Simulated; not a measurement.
# Sn2Au2Rb2, HSE06: a self-consistent calculation at fixed positions

Program: an electronic-structure code (development build), plane waves with its own PAW datasets. The cell is a known structure type with other elements put in, at an estimated volume. It was generated, and needn't be a real material.

## Input

Lengths are in Å, energies in eV and positions fractional. Keys for the starting density, mixing and convergence are left out.

```yaml
crystal:
  lattice:
    - [5.822764, 0.0, 0.0]
    - [0.0, 4.981132, 0.0]
    - [0.0, 0.0, 7.067557]
  atoms:
    - { symbol: Sn, position: [0.25, 0.0, 0.2965] }
    - { symbol: Sn, position: [0.75, 0.0, 0.7035] }
    - { symbol: Au, position: [0.0, 0.0, 0.0] }
    - { symbol: Au, position: [0.5, 0.0, 0.0] }
    - { symbol: Rb, position: [0.25, 0.5, 0.7073] }
    - { symbol: Rb, position: [0.75, 0.5, 0.2927] }
kpoints:
  mp_grid: { grid: [2, 2, 2], shift: [0, 0, 0] }
magnetization:
  spin_polarized: false
scf:
  occupations: { method: fermi_dirac, width: 0.1049 }
hamiltonian:
  pseudopotentials: { kind: paw }
  xc: hse06
basis:
  ecutwfc: 420
```

## Result

The hybrid ran on the mesh above. Its free energy and density were then corrected to a 3×4×3 mesh, by adding the change that a PBE run showed between the two meshes.

- Free energy: -44900.7202 eV per cell, -7483.4534 eV per atom (its zero depends on the PAW datasets)
- Valence electrons: 84
- k-points at the start of the run: 8
- Spin: not polarised

Electrons near each atom are the smooth valence density's integral over a sphere (radii in Å: Sn 1.40, Au 1.40, Rb 1.40). The spheres may overlap, only waves up to 11 Å⁻¹ are summed, and the values aren't ionic charges.

| Atom | Electrons |
|---|---|
| Sn 1 | 12.28 |
| Sn 2 | 12.28 |
| Au 3 | 17.98 |
| Au 4 | 17.98 |
| Rb 5 | 7.47 |
| Rb 6 | 7.47 |

Long-wave Fourier components of the smooth valence density, as its integral over the cell times exp(-iG·r), in electrons:

| h k l | d, Å | Re | Im |
|---|---|---|---|
| 0 0 1 | 7.068 | 23.5 | 0.00 |
| 0 1 0 | 4.981 | 41.2 | 0.00 |
| 1 0 1 | 4.494 | -8.61 | 0.00 |
| 1 0 -1 | 4.494 | 8.61 | 0.00 |
| 0 1 1 | 4.072 | 26.0 | 0.00 |
| 0 1 -1 | 4.072 | 26.0 | 0.00 |
| 0 0 2 | 3.534 | 2.71 | 0.00 |
| 1 1 1 | 3.337 | -25.9 | 0.00 |
| 1 1 -1 | 3.337 | 25.9 | 0.00 |
| 1 -1 1 | 3.337 | -25.9 | 0.00 |
| 1 -1 -1 | 3.337 | 25.9 | 0.00 |
| 1 0 2 | 3.021 | 4.69 | 0.00 |
| 1 0 -2 | 3.021 | -4.69 | 0.00 |
| 2 0 0 | 2.911 | -0.90 | 0.00 |

This state isn't known to be the ground state.
